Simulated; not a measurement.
# Cu2Mn2, PBEsol: a self-consistent calculation at fixed positions

Program: an electronic-structure code (development build), plane waves with its own PAW datasets. The cell is disordered. It was generated, and needn't be a real material.

## Input

Lengths are in Å, energies in eV and positions fractional. Keys for the starting density, mixing and convergence are left out.

```yaml
crystal:
  lattice:
    - [3.306048, -0.183474, -0.515416]
    - [0.085739, 3.398684, 0.247993]
    - [0.032661, -0.920638, 3.373176]
  atoms:
    - { symbol: Cu, position: [0.460999, 0.104297, 0.825211] }
    - { symbol: Cu, position: [0.094663, 0.097108, 0.280304] }
    - { symbol: Mn, position: [0.569061, 0.685529, 0.215379] }
    - { symbol: Mn, position: [0.002669, 0.614477, 0.722364] }
kpoints:
  mp_grid: { grid: [5, 5, 5], shift: [0.5, 0.5, 0.0] }
magnetization:
  spin_polarized: false
scf:
  occupations: { method: methfessel_paxton, width: 0.1253 }
  lower_state_search: "off"
hamiltonian:
  pseudopotentials: { kind: paw }
  xc: pbesol
basis:
  ecutwfc: 420
```

## Result

- Free energy: -20910.4736 eV per cell, -5227.6184 eV per atom (its zero depends on the PAW datasets)
- Energy extrapolated to zero smearing: -20910.4748 eV per cell
- Valence electrons: 68
- k-points at the start of the run: 63
- Spin: not polarised

Electrons near each atom are the smooth valence density's integral over a sphere (radii in Å: Cu 1.40, Mn 1.40). The spheres may overlap, only waves up to 11 Å⁻¹ are summed, and the values aren't ionic charges.

| Atom | Electrons |
|---|---|
| Cu 1 | 20.08 |
| Cu 2 | 20.08 |
| Mn 3 | 15.83 |
| Mn 4 | 15.57 |

Long-wave Fourier components of the smooth valence density, as its integral over the cell times exp(-iG·r), in electrons:

| h k l | d, Å | Re | Im |
|---|---|---|---|
| 0 0 1 | 3.400 | 4.58 | -1.31 |
| 0 1 0 | 3.338 | 11.8 | -0.43 |
| 1 0 0 | 3.317 | -1.13 | -7.72 |
| 0 1 -1 | 2.661 | 1.14 | 3.31 |
| 1 0 -1 | 2.553 | -11.0 | 5.81 |
| 1 -1 0 | 2.436 | 4.78 | -9.84 |
| 1 1 0 | 2.278 | -13.5 | -9.45 |
| 1 0 1 | 2.229 | -10.9 | -4.34 |
| 0 1 1 | 2.175 | 4.61 | -5.40 |
| 1 1 -1 | 2.131 | 23.3 | 21.0 |
| 1 -1 1 | 2.024 | 14.6 | -30.8 |
| 1 -1 -1 | 1.938 | -20.2 | 25.4 |
| 1 1 1 | 1.720 | -26.8 | -14.4 |
| 0 0 2 | 1.700 | -26.1 | 6.85 |

This state isn't known to be the ground state.
